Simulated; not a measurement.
# KYTe2, a composed functional: a self-consistent calculation at fixed positions

Program: an electronic-structure code (development build), plane waves with its own PAW datasets. The cell is a known structure type with other elements put in, then strained and with its atoms displaced. It was generated, and needn't be a real material.

## Input

Lengths are in Å, energies in eV and positions fractional. Keys for the starting density, mixing and convergence are left out.

```yaml
crystal:
  lattice:
    - [2.105884, 4.02413, 0.068473]
    - [-2.306039, 4.139689, 0.035751]
    - [0.126747, -2.610883, 8.156532]
  atoms:
    - { symbol: K, position: [0.481172, 0.50234, 0.490293] }
    - { symbol: "Y", position: [0.98634, 0.005468, 0.999332] }
    - { symbol: Te, position: [0.27653, 0.251711, 0.784112] }
    - { symbol: Te, position: [0.746457, 0.737207, 0.215107] }
kpoints:
  mp_grid: { grid: [3, 3, 1], shift: [0, 0, 0] }
magnetization:
  spin_polarized: false
scf:
  occupations: { method: cold, width: 0.1097 }
hamiltonian:
  pseudopotentials: { kind: paw }
  xc:
    exchange: pbe
    correlation: pbe
    exx: { coeff: 0.172, omega: 0.254 }
basis:
  ecutwfc: 420
```

## Result

The hybrid ran on the mesh above. Its free energy and density were then corrected to a 5×5×3 mesh, by adding the change that a PBE run showed between the two meshes.

- Free energy: -19360.7111 eV per cell, -4840.1778 eV per atom (its zero depends on the PAW datasets)
- Valence electrons: 52
- k-points at the start of the run: 5
- Spin: not polarised

Electrons near each atom are the smooth valence density's integral over a sphere (radii in Å: K 1.40, Y 1.40, Te 1.40). The spheres may overlap, only waves up to 11 Å⁻¹ are summed, and the values aren't ionic charges.

| Atom | Electrons |
|---|---|
| K 1 | 7.83 |
| Y 2 | 8.65 |
| Te 3 | 14.20 |
| Te 4 | 14.21 |

Long-wave Fourier components of the smooth valence density, as its integral over the cell times exp(-iG·r), in electrons:

| h k l | d, Å | Re | Im |
|---|---|---|---|
| 0 0 1 | 8.188 | 7.92 | -0.43 |
| 0 0 2 | 4.094 | -8.39 | 0.72 |
| 1 1 -1 | 4.005 | -1.26 | 0.12 |
| 0 1 0 | 3.911 | -0.57 | -0.17 |
| 1 1 0 | 3.901 | -10.1 | 1.84 |
| 0 1 -1 | 3.772 | -9.76 | -1.43 |
| 1 0 0 | 3.767 | -1.70 | 0.01 |
| 1 0 -1 | 3.601 | -9.57 | 2.47 |
| 1 1 -2 | 3.355 | 31.1 | -0.69 |
| 0 1 1 | 3.328 | 31.1 | 0.82 |
| 1 0 1 | 3.268 | 30.1 | 0.12 |
| 1 1 1 | 3.179 | -6.70 | -0.31 |
| 0 1 -2 | 3.086 | -7.12 | 0.25 |
| 1 0 -2 | 2.967 | -6.08 | 0.91 |

This state isn't known to be the ground state.
